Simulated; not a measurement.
# B4Ag2, PBEsol: a self-consistent calculation at fixed positions

Program: an electronic-structure code (development build), plane waves with its own PAW datasets. The cell is strained, with displaced atoms. It was generated, and needn't be a real material.

## Input

Lengths are in Å, energies in eV and positions fractional. Keys for the starting density, mixing and convergence are left out.

```yaml
crystal:
  lattice:
    - [4.341143, 2.50384, 0.007406]
    - [-1.457703, 2.522296, -0.02112]
    - [0.015404, -0.017445, 3.106853]
  atoms:
    - { symbol: B, position: [0.168607, 0.487906, 0.48214] }
    - { symbol: B, position: [0.66675, 0.002186, 0.51363] }
    - { symbol: B, position: [0.333534, 0.007294, 0.500206] }
    - { symbol: B, position: [0.829117, 0.487272, 0.502614] }
    - { symbol: Ag, position: [0.009748, 0.982797, 0.992209] }
    - { symbol: Ag, position: [0.506693, 0.504232, 0.996868] }
kpoints:
  mp_grid: { grid: [4, 6, 6], shift: [0.5, 0.0, 0.5] }
magnetization:
  spin_polarized: false
scf:
  occupations: { method: fermi_dirac }
  lower_state_search: "off"
hamiltonian:
  pseudopotentials: { kind: paw }
  xc: pbesol
basis:
  ecutwfc: 420
```

## Result

- Free energy: -15647.6922 eV per cell, -2607.9487 eV per atom (its zero depends on the PAW datasets)
- Energy extrapolated to zero smearing: -15647.6555 eV per cell
- Valence electrons: 50
- k-points at the start of the run: 72
- Spin: not polarised

Electrons near each atom are the smooth valence density's integral over a sphere (radii in Å: B 1.15, Ag 1.40). The spheres may overlap, only waves up to 11 Å⁻¹ are summed, and the values aren't ionic charges.

| Atom | Electrons |
|---|---|
| B 1 | 3.80 |
| B 2 | 3.83 |
| B 3 | 3.83 |
| B 4 | 3.80 |
| Ag 5 | 18.97 |
| Ag 6 | 19.00 |

Long-wave Fourier components of the smooth valence density, as its integral over the cell times exp(-iG·r), in electrons:

| h k l | d, Å | Re | Im |
|---|---|---|---|
| 1 0 0 | 5.011 | -0.10 | -0.29 |
| 0 0 1 | 3.107 | 19.4 | 0.87 |
| 0 1 0 | 2.913 | -0.05 | 1.33 |
| 1 0 1 | 2.644 | -0.17 | -0.01 |
| 1 0 -1 | 2.637 | 0.23 | -0.46 |
| 1 -1 0 | 2.519 | 19.5 | -1.96 |
| 1 1 0 | 2.518 | 19.6 | -0.29 |
| 2 0 0 | 2.506 | 19.3 | -2.26 |
| 0 1 -1 | 2.141 | -0.02 | 1.03 |
| 0 1 1 | 2.110 | -0.13 | 1.78 |
| 1 -1 1 | 1.970 | 17.4 | -0.98 |
| 1 1 -1 | 1.967 | 17.4 | -0.72 |
| 2 0 1 | 1.953 | 17.2 | -1.12 |
| 2 0 -1 | 1.948 | 17.1 | -2.22 |

This state isn't known to be the ground state.
